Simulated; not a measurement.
# Ag2Be4, a composed functional: a self-consistent calculation at fixed positions

Program: an electronic-structure code (development build), plane waves with its own PAW datasets. The cell is a known structure type with other elements put in, at an estimated volume, with no exact symmetry. It was generated, and needn't be a real material.

## Input

Lengths are in Å, energies in eV and positions fractional. Keys for the starting density, mixing and convergence are left out.

```yaml
crystal:
  lattice:
    - [0.01937102, 3.19619272, 3.30363928]
    - [3.12662672, 0.05984813, 3.26316318]
    - [3.2092493, 3.23833919, -0.02277546]
  atoms:
    - { symbol: Ag, position: [0.06121, 0.928878, 0.020801] }
    - { symbol: Ag, position: [0.22866, 0.226607, 0.275723] }
    - { symbol: Be, position: [0.60053, 0.680999, 0.589787] }
    - { symbol: Be, position: [0.165086, 0.596489, 0.61543] }
    - { symbol: Be, position: [0.681989, 0.591155, 0.084881] }
    - { symbol: Be, position: [0.587687, 0.173959, 0.527829] }
kpoints:
  mp_grid: { grid: [5, 5, 5], shift: [0.0, 0.0, 0.5] }
magnetization:
  spin_polarized: false
scf:
  occupations: { method: fermi_dirac }
  lower_state_search: "off"
hamiltonian:
  pseudopotentials: { kind: paw }
  xc: { exchange: b88, correlation: lyp }
basis:
  ecutwfc: 420
```

## Result

- Free energy: -15581.3055 eV per cell, -2596.8842 eV per atom (its zero depends on the PAW datasets)
- Energy extrapolated to zero smearing: -15581.2914 eV per cell
- Valence electrons: 46
- k-points at the start of the run: 63
- Spin: not polarised

Electrons near each atom are the smooth valence density's integral over a sphere (radii in Å: Ag 1.40, Be 1.31). The spheres may overlap, only waves up to 11 Å⁻¹ are summed, and the values aren't ionic charges.

| Atom | Electrons |
|---|---|
| Ag 1 | 18.39 |
| Ag 2 | 18.42 |
| Be 3 | 2.19 |
| Be 4 | 2.18 |
| Be 5 | 2.10 |
| Be 6 | 2.31 |

Long-wave Fourier components of the smooth valence density, as its integral over the cell times exp(-iG·r), in electrons:

| h k l | d, Å | Re | Im |
|---|---|---|---|
| 0 0 1 | 3.767 | 10.3 | -15.4 |
| 1 1 1 | 3.731 | 11.8 | 11.7 |
| 1 0 0 | 3.698 | 13.7 | -18.5 |
| 0 1 0 | 3.637 | 13.4 | -6.91 |
| 1 1 0 | 3.294 | 0.36 | -2.85 |
| 1 0 1 | 3.186 | -0.60 | -5.83 |
| 0 1 1 | 3.157 | -1.12 | 4.19 |
| 1 0 -1 | 2.302 | 19.2 | 0.51 |
| 2 1 1 | 2.297 | 18.4 | -1.69 |
| 0 1 -1 | 2.283 | 17.7 | 8.44 |
| 1 1 2 | 2.279 | 19.3 | -2.24 |
| 1 2 1 | 2.257 | 18.5 | 6.34 |
| 1 -1 0 | 2.207 | 15.8 | -7.12 |
| 1 1 -1 | 1.986 | 11.6 | -5.86 |

This state isn't known to be the ground state.
